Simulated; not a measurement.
# Pt8Gd4, PBE +U: a self-consistent calculation at fixed positions

Program: an electronic-structure code (development build), plane waves with its own PAW datasets. The cell matches entry 1522996 of the Crystallography Open Database, at 0.996 times its volume per atom.

## Input

Lengths are in Å, energies in eV and positions fractional. Keys for the starting density, mixing and convergence are left out.

```yaml
crystal:
  lattice:
    - [0.0, 7.6239969, 7.6239969]
    - [3.81199845, 0.0, 3.81199845]
    - [3.81199845, 3.81199845, 0.0]
  atoms:
    - { symbol: Pt, position: [0.3125, 0.625, 0.625] }
    - { symbol: Pt, position: [0.8125, 0.625, 0.625] }
    - { symbol: Pt, position: [0.0625, 0.625, 0.625] }
    - { symbol: Pt, position: [0.5625, 0.625, 0.625] }
    - { symbol: Pt, position: [0.3125, 0.625, 0.125] }
    - { symbol: Pt, position: [0.8125, 0.625, 0.125] }
    - { symbol: Pt, position: [0.3125, 0.125, 0.625] }
    - { symbol: Pt, position: [0.8125, 0.125, 0.625] }
    - { symbol: Gd, position: [0.0, 0.0, 0.0] }
    - { symbol: Gd, position: [0.5, 0.0, 0.0] }
    - { symbol: Gd, position: [0.125, 0.25, 0.25] }
    - { symbol: Gd, position: [0.625, 0.25, 0.25] }
kpoints:
  mp_grid: { grid: [2, 4, 4], shift: [0.5, 0.0, 0.0] }
magnetization:
  spin_polarized: true
scf:
  occupations: { method: fermi_dirac, width: 0.0111 }
hamiltonian:
  pseudopotentials: { kind: paw }
  xc: pbe
  hubbard: { projectors: atomic, sites: [{ species: Gd, l: f, u_eff: 2.01 }] }
basis:
  ecutwfc: 420
```

## Result

- Free energy: -137525.3541 eV per cell, -11460.4462 eV per atom (its zero depends on the PAW datasets)
- Energy extrapolated to zero smearing: -137525.3527 eV per cell
- Valence electrons: 216
- k-points at the start of the run: 16 (the crystal's symmetry wasn't imposed)
- Spin: collinear

Electrons near each atom are the smooth valence density's integral over a sphere (radii in Å: Pt 1.40, Gd 1.40). The spheres may overlap, only waves up to 11 Å⁻¹ are summed, and the values aren't ionic charges. The spin moments are the program's own, from other spheres that don't overlap.

| Atom | Electrons | Spin moment, μB |
|---|---|---|
| Pt 1 | 17.16 | -0.01 |
| Pt 2 | 17.16 | 0.01 |
| Pt 3 | 17.16 | 0.00 |
| Pt 4 | 17.16 | 0.00 |
| Pt 5 | 17.16 | -0.01 |
| Pt 6 | 17.16 | 0.01 |
| Pt 7 | 17.16 | -0.01 |
| Pt 8 | 17.16 | 0.01 |
| Gd 9 | 15.76 | -7.05 |
| Gd 10 | 15.76 | 7.05 |
| Gd 11 | 15.76 | 7.05 |
| Gd 12 | 15.76 | -7.05 |

Long-wave Fourier components of the smooth valence density, as its integral over the cell times exp(-iG·r), in electrons:

| h k l | d, Å | Re | Im |
|---|---|---|---|
| 0 0 1 | 4.402 | -13.0 | 13.0 |
| 0 1 0 | 4.402 | -13.0 | 13.0 |
| 2 0 0 | 4.402 | -13.0 | 13.0 |
| 2 1 1 | 4.402 | -13.0 | -13.0 |
| 0 1 -1 | 2.696 | 37.3 | 0.00 |
| 2 0 -1 | 2.696 | 37.3 | 0.00 |
| 2 1 2 | 2.696 | 37.3 | 0.00 |
| 2 -1 0 | 2.696 | 37.3 | 0.00 |
| 2 2 1 | 2.696 | 37.3 | 0.00 |
| 4 1 1 | 2.696 | 37.3 | 0.00 |
| 0 1 2 | 2.299 | 38.3 | 38.3 |
| 0 2 1 | 2.299 | 38.3 | 38.3 |
| 2 0 2 | 2.299 | 38.3 | 38.3 |
| 2 1 -1 | 2.299 | 38.3 | -38.3 |

This state isn't known to be the ground state.
